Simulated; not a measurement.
# Cu2Mo2O4, PBE +U: a self-consistent calculation at fixed positions

Program: an electronic-structure code (development build), plane waves with its own PAW datasets. The cell is a known structure type with other elements put in, at an estimated volume. It was generated, and needn't be a real material.

## Input

Lengths are in Å, energies in eV and positions fractional. Keys for the starting density, mixing and convergence are left out.

```yaml
crystal:
  lattice:
    - [0.79643119, -1.41170662, -2.68395685]
    - [0.79643119, -4.65343484, 2.68395685]
    - [5.37537048, 3.03257073, 0.0]
  atoms:
    - { symbol: Cu, position: [0.0, 0.0, 0.0], spin: 1.0 }
    - { symbol: Cu, position: [0.5, 0.5, 0.0], spin: -1.0 }
    - { symbol: Mo, position: [0.0, 0.5, 0.5], spin: 2.0 }
    - { symbol: Mo, position: [0.5, 0.0, 0.5], spin: -2.0 }
    - { symbol: O, position: [0.0, 0.1111, 0.3333] }
    - { symbol: O, position: [0.5, 0.6111, 0.3333] }
    - { symbol: O, position: [0.0, 0.8889, 0.6667] }
    - { symbol: O, position: [0.5, 0.3889, 0.6667] }
kpoints:
  mp_grid: { grid: [6, 4, 3], shift: [0.5, 0.0, 0.0] }
magnetization:
  spin_polarized: true
scf:
  occupations: { method: fermi_dirac }
hamiltonian:
  pseudopotentials: { kind: paw }
  xc: pbe
  hubbard:
    projectors: all-electron-ortho-atomic
    sites:
      - { species: Cu, l: d, u: 6.21, j: 0.97 }
      - { species: Mo, l: d, u: 3.4, j: 0.67 }
basis:
  ecutwfc: 420
```

## Result

- Free energy: -25424.8637 eV per cell, -3178.1080 eV per atom (its zero depends on the PAW datasets)
- Energy extrapolated to zero smearing: -25424.8627 eV per cell
- Valence electrons: 90
- k-points at the start of the run: 21
- Spin: collinear
- Total spin moment of the cell: about 0.0 μB

Electrons near each atom are the smooth valence density's integral over a sphere (radii in Å: Cu 1.40, Mo 1.40, O 0.95). The spheres may overlap, only waves up to 11 Å⁻¹ are summed, and the values aren't ionic charges. The spin moments are the program's own, from other spheres that don't overlap.

| Atom | Electrons | Spin moment, μB |
|---|---|---|
| Cu 1 | 18.57 | 0.01 |
| Cu 2 | 18.57 | -0.01 |
| Mo 3 | 13.09 | 1.57 |
| Mo 4 | 13.09 | -1.57 |
| O 5 | 5.81 | -0.02 |
| O 6 | 5.81 | 0.02 |
| O 7 | 5.81 | -0.02 |
| O 8 | 5.81 | 0.02 |

Long-wave Fourier components of the smooth valence density, as its integral over the cell times exp(-iG·r), in electrons:

| h k l | d, Å | Re | Im |
|---|---|---|---|
| 0 0 1 | 5.900 | 0.57 | 0.00 |
| 0 0 2 | 2.950 | 35.2 | 0.00 |
| 1 -1 0 | 2.684 | 26.6 | 0.00 |
| 1 1 0 | 2.684 | 26.6 | 0.00 |
| 0 2 -1 | 2.684 | 26.6 | 0.00 |
| 1 1 -1 | 2.596 | 43.1 | 0.00 |
| 1 -1 1 | 2.596 | 43.1 | 0.00 |
| 0 2 0 | 2.596 | 43.1 | 0.00 |
| 1 1 1 | 2.314 | 23.1 | 0.00 |
| 1 -1 -1 | 2.314 | 23.1 | 0.00 |
| 0 2 -2 | 2.314 | 23.1 | 0.00 |
| 1 1 -2 | 2.155 | 1.64 | 0.00 |
| 1 -1 2 | 2.155 | 1.64 | 0.00 |
| 0 2 1 | 2.155 | 1.63 | 0.00 |

This state isn't known to be the ground state.
